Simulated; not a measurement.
# AlF3N, r2SCAN: a self-consistent calculation at fixed positions

Program: an electronic-structure code (development build), plane waves with its own PAW datasets. The system is an isolated atom, molecule or cluster in a periodic box.

## Input

Lengths are in Å, energies in eV and positions fractional. Keys for the starting density, mixing and convergence are left out.

```yaml
crystal:
  lattice:
    - [11.896748, 0.0, 0.0]
    - [0.0, 12.263665, 0.0]
    - [0.0, 0.0, 11.90578]
  atoms:
    - { symbol: Al, position: [0.467412711, 0.494323989, 0.535312106] }
    - { symbol: F, position: [0.419140263, 0.501441792, 0.390274958] }
    - { symbol: F, position: [0.390571264, 0.378885754, 0.609725042] }
    - { symbol: F, position: [0.443952736, 0.621114246, 0.605951235] }
    - { symbol: "N", position: [0.609428736, 0.45469867, 0.541832046] }
kpoints:
  mp_grid: { grid: [1, 1, 1], shift: [0.0, 0.0, 0.0] }
magnetization:
  spin_polarized: false
scf:
  occupations: { method: methfessel_paxton, width: 0.0946 }
  lower_state_search: "off"
hamiltonian:
  pseudopotentials: { kind: paw }
  xc: r2scan
total_charge: 1
basis:
  ecutwfc: 500
```

## Result

- Free energy: -3337.6658 eV per cell, -667.5332 eV per atom (its zero depends on the PAW datasets)
- Energy extrapolated to zero smearing: -3337.6723 eV per cell
- Valence electrons: 28
- k-points at the start of the run: 1
- Spin: not polarised

Electrons near each atom are the smooth valence density's integral over a sphere (radii in Å: Al 1.40, F 0.96, N 1.02). The spheres may overlap, only waves up to 11 Å⁻¹ are summed, and the values aren't ionic charges.

| Atom | Electrons |
|---|---|
| Al 1 | 3.52 |
| F 2 | 6.54 |
| F 3 | 6.49 |
| F 4 | 6.56 |
| N 5 | 4.11 |

Long-wave Fourier components of the smooth valence density, as its integral over the cell times exp(-iG·r), in electrons:

| h k l | d, Å | Re | Im |
|---|---|---|---|
| 0 1 0 | 12.264 | -23.3 | -1.28 |
| 0 0 1 | 11.906 | -22.4 | 5.89 |
| 1 0 0 | 11.897 | -23.4 | -7.68 |
| 0 1 1 | 8.542 | 19.2 | -2.19 |
| 0 1 -1 | 8.542 | 18.3 | 4.50 |
| 1 1 0 | 8.539 | 18.9 | 5.98 |
| 1 -1 0 | 8.539 | 20.0 | 5.64 |
| 1 0 1 | 8.415 | 20.1 | 0.59 |
| 1 0 -1 | 8.415 | 17.2 | 10.2 |
| 1 1 1 | 6.939 | -15.5 | -2.27 |
| 1 1 -1 | 6.939 | -15.2 | -6.17 |
| 1 -1 1 | 6.939 | -16.3 | -0.39 |
| 1 -1 -1 | 6.939 | -15.4 | -7.07 |
| 0 2 0 | 6.132 | 12.3 | 2.27 |

This state isn't known to be the ground state.
